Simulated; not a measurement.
# F2Sr2P2, a composed functional: a self-consistent calculation at fixed positions

Program: an electronic-structure code (development build), plane waves with its own PAW datasets. The cell is a known structure type with other elements put in, then strained and with its atoms displaced. It was generated, and needn't be a real material.

## Input

Lengths are in Å, energies in eV and positions fractional. Keys for the starting density, mixing and convergence are left out.

```yaml
crystal:
  lattice:
    - [4.392393, 0.099064, -0.008264]
    - [0.099064, 4.412898, 0.063828]
    - [-0.013755, 0.106243, 7.139141]
  atoms:
    - { symbol: F, position: [0.757458, 0.349443, 0.480293] }
    - { symbol: F, position: [0.236232, 0.713226, 0.487729] }
    - { symbol: Sr, position: [0.116833, 0.335471, 0.167073] }
    - { symbol: Sr, position: [0.75223, 0.778796, 0.824155] }
    - { symbol: P, position: [0.242276, 0.24955, 0.701315] }
    - { symbol: P, position: [0.782376, 0.766624, 0.258002] }
kpoints:
  mp_grid: { grid: [3, 2, 2], shift: [0, 0, 0] }
magnetization:
  spin_polarized: false
scf:
  occupations: { method: fermi_dirac }
hamiltonian:
  pseudopotentials: { kind: paw }
  xc:
    exchange: pbe
    correlation: pbe
    exx: { coeff: 0.42, omega: 0.331 }
basis:
  ecutwfc: 420
```

## Result

The hybrid ran on the mesh above. Its free energy and density were then corrected to a 4×4×3 mesh, by adding the change that a PBE run showed between the two meshes.

- Free energy: -10222.2312 eV per cell, -1703.7052 eV per atom (its zero depends on the PAW datasets)
- Valence electrons: 44
- k-points at the start of the run: 8
- Spin: not polarised

Electrons near each atom are the smooth valence density's integral over a sphere (radii in Å: F 0.96, Sr 1.40, P 1.39). The spheres may overlap, only waves up to 11 Å⁻¹ are summed, and the values aren't ionic charges.

| Atom | Electrons |
|---|---|
| F 1 | 6.64 |
| F 2 | 6.64 |
| Sr 3 | 8.14 |
| Sr 4 | 7.97 |
| P 5 | 3.93 |
| P 6 | 4.17 |

Long-wave Fourier components of the smooth valence density, as its integral over the cell times exp(-iG·r), in electrons:

| h k l | d, Å | Re | Im |
|---|---|---|---|
| 0 0 1 | 7.137 | -7.12 | -1.41 |
| 0 1 0 | 4.408 | -7.02 | 1.84 |
| 1 0 0 | 4.389 | 6.56 | 2.10 |
| 0 1 1 | 3.801 | -0.79 | 3.52 |
| 1 0 -1 | 3.747 | 4.72 | 5.41 |
| 1 0 1 | 3.731 | -1.86 | -2.85 |
| 0 1 -1 | 3.702 | 7.95 | -3.95 |
| 0 0 2 | 3.568 | 1.12 | 0.84 |
| 1 1 0 | 3.183 | -3.27 | -1.82 |
| 1 -1 0 | 3.042 | -1.22 | 2.95 |
| 1 1 1 | 2.926 | -14.8 | 0.25 |
| 1 1 -1 | 2.888 | -11.4 | 2.52 |
| 1 -1 -1 | 2.823 | 9.30 | 0.61 |
| 0 1 2 | 2.814 | -10.7 | 1.67 |

This state isn't known to be the ground state.
